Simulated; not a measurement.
# Ti2Tl2, PBE0: a self-consistent calculation at fixed positions

Program: an electronic-structure code (development build), plane waves with its own PAW datasets. The cell is a known structure type with other elements put in, at an estimated volume. It was generated, and needn't be a real material.

## Input

Lengths are in Å, energies in eV and positions fractional. Keys for the starting density, mixing and convergence are left out.

```yaml
crystal:
  lattice:
    - [2.984918, 0.0, 0.0]
    - [0.0, 2.984918, 0.0]
    - [0.0, 0.0, 9.203499]
  atoms:
    - { symbol: Ti, position: [0.0, 0.5, 0.608] }
    - { symbol: Ti, position: [0.5, 0.0, 0.392] }
    - { symbol: Tl, position: [0.0, 0.5, 0.13] }
    - { symbol: Tl, position: [0.5, 0.0, 0.87] }
kpoints:
  mp_grid: { grid: [4, 4, 1], shift: [0, 0, 0] }
magnetization:
  spin_polarized: false
scf:
  occupations: { method: fermi_dirac, width: 0.0984 }
hamiltonian:
  pseudopotentials: { kind: paw }
  xc: pbe0
basis:
  ecutwfc: 420
```

## Result

The hybrid ran on the mesh above. Its free energy and density were then corrected to a 6×6×2 mesh, by adding the change that a PBE run showed between the two meshes.

- Free energy: -27886.6787 eV per cell, -6971.6697 eV per atom (its zero depends on the PAW datasets)
- Valence electrons: 50
- k-points at the start of the run: 6
- Spin: not polarised

Electrons near each atom are the smooth valence density's integral over a sphere (radii in Å: Ti 1.40, Tl 1.40). The spheres may overlap, only waves up to 11 Å⁻¹ are summed, and the values aren't ionic charges.

| Atom | Electrons |
|---|---|
| Ti 1 | 10.72 |
| Ti 2 | 10.72 |
| Tl 3 | 11.45 |
| Tl 4 | 11.45 |

Long-wave Fourier components of the smooth valence density, as its integral over the cell times exp(-iG·r), in electrons:

| h k l | d, Å | Re | Im |
|---|---|---|---|
| 0 0 1 | 9.204 | -1.10 | 0.00 |
| 0 0 2 | 4.602 | 3.00 | 0.00 |
| 0 0 3 | 3.068 | -4.59 | 0.00 |
| 0 1 1 | 2.839 | 0.00 | 0.95 |
| 0 1 -1 | 2.839 | 0.00 | -0.95 |
| 1 0 1 | 2.839 | 0.00 | -0.95 |
| 1 0 -1 | 2.839 | 0.00 | 0.95 |
| 0 1 2 | 2.504 | 0.00 | 22.9 |
| 0 1 -2 | 2.504 | 0.00 | -22.9 |
| 1 0 2 | 2.504 | 0.00 | -22.9 |
| 1 0 -2 | 2.504 | 0.00 | 22.9 |
| 0 0 4 | 2.301 | -19.8 | 0.00 |
| 0 1 3 | 2.139 | 0.00 | -3.76 |
| 0 1 -3 | 2.139 | 0.00 | 3.76 |

This state isn't known to be the ground state.
